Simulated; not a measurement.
# HCl5BrK2, r2SCAN: a self-consistent calculation at fixed positions

Program: an electronic-structure code (development build), plane waves with its own PAW datasets. The cell is a crystal's, with a point defect. It was generated, and needn't be a real material.

## Input

Lengths are in Å, energies in eV and positions fractional. Keys for the starting density, mixing and convergence are left out.

```yaml
crystal:
  lattice:
    - [0.013616, 4.663749, 4.873774]
    - [4.725981, 0.043098, 4.844292]
    - [4.784817, 4.693103, -0.015737]
  atoms:
    - { symbol: H, position: [0.036312, 0.0109, 0.996114] }
    - { symbol: Cl, position: [0.781493, 0.257516, 0.251279] }
    - { symbol: Cl, position: [0.275058, 0.728586, 0.196815] }
    - { symbol: Br, position: [0.238335, 0.727716, 0.786793] }
    - { symbol: Cl, position: [0.813854, 0.195276, 0.750645] }
    - { symbol: Cl, position: [0.272665, 0.123489, 0.813329] }
    - { symbol: Cl, position: [0.757527, 0.816471, 0.162021] }
    - { symbol: K, position: [0.246499, 0.245413, 0.260563] }
    - { symbol: K, position: [0.771784, 0.684914, 0.770042] }
kpoints:
  mp_grid: { grid: [4, 4, 3], shift: [0.5, 0.0, 0.5] }
magnetization:
  spin_polarized: false
scf:
  occupations: { method: cold, width: 0.0236 }
  lower_state_search: "off"
hamiltonian:
  pseudopotentials: { kind: paw }
  xc: r2scan
basis:
  ecutwfc: 500
```

## Result

- Free energy: -11315.8930 eV per cell, -1257.3214 eV per atom (its zero depends on the PAW datasets)
- Energy extrapolated to zero smearing: -11315.8922 eV per cell
- Valence electrons: 61
- k-points at the start of the run: 24
- Spin: not polarised

Electrons near each atom are the smooth valence density's integral over a sphere (radii in Å: H 0.66, Cl 1.28, Br 1.40, K 1.40). The spheres may overlap, only waves up to 11 Å⁻¹ are summed, and the values aren't ionic charges.

| Atom | Electrons |
|---|---|
| H 1 | 0.42 |
| Cl 2 | 6.11 |
| Cl 3 | 6.08 |
| Br 4 | 5.94 |
| Cl 5 | 6.06 |
| Cl 6 | 6.15 |
| Cl 7 | 6.07 |
| K 8 | 7.82 |
| K 9 | 7.82 |

Long-wave Fourier components of the smooth valence density, as its integral over the cell times exp(-iG·r), in electrons:

| h k l | d, Å | Re | Im |
|---|---|---|---|
| 0 0 1 | 5.531 | 9.48 | 0.08 |
| 1 1 1 | 5.508 | 3.49 | 0.04 |
| 1 0 0 | 5.484 | 4.14 | -0.18 |
| 0 1 0 | 5.440 | 4.54 | 0.36 |
| 1 1 0 | 4.867 | -0.97 | -3.97 |
| 0 1 1 | 4.748 | -2.98 | 5.97 |
| 1 0 1 | 4.656 | -3.43 | 1.06 |
| 1 0 -1 | 3.415 | 4.30 | -2.16 |
| 1 2 1 | 3.383 | 5.12 | 4.25 |
| 2 1 1 | 3.369 | 3.09 | -1.25 |
| 0 1 -1 | 3.360 | 6.38 | 3.40 |
| 1 1 2 | 3.350 | 4.24 | 1.03 |
| 1 -1 0 | 3.299 | 2.70 | -0.01 |
| 1 1 -1 | 2.925 | -3.90 | -0.02 |

This state isn't known to be the ground state.
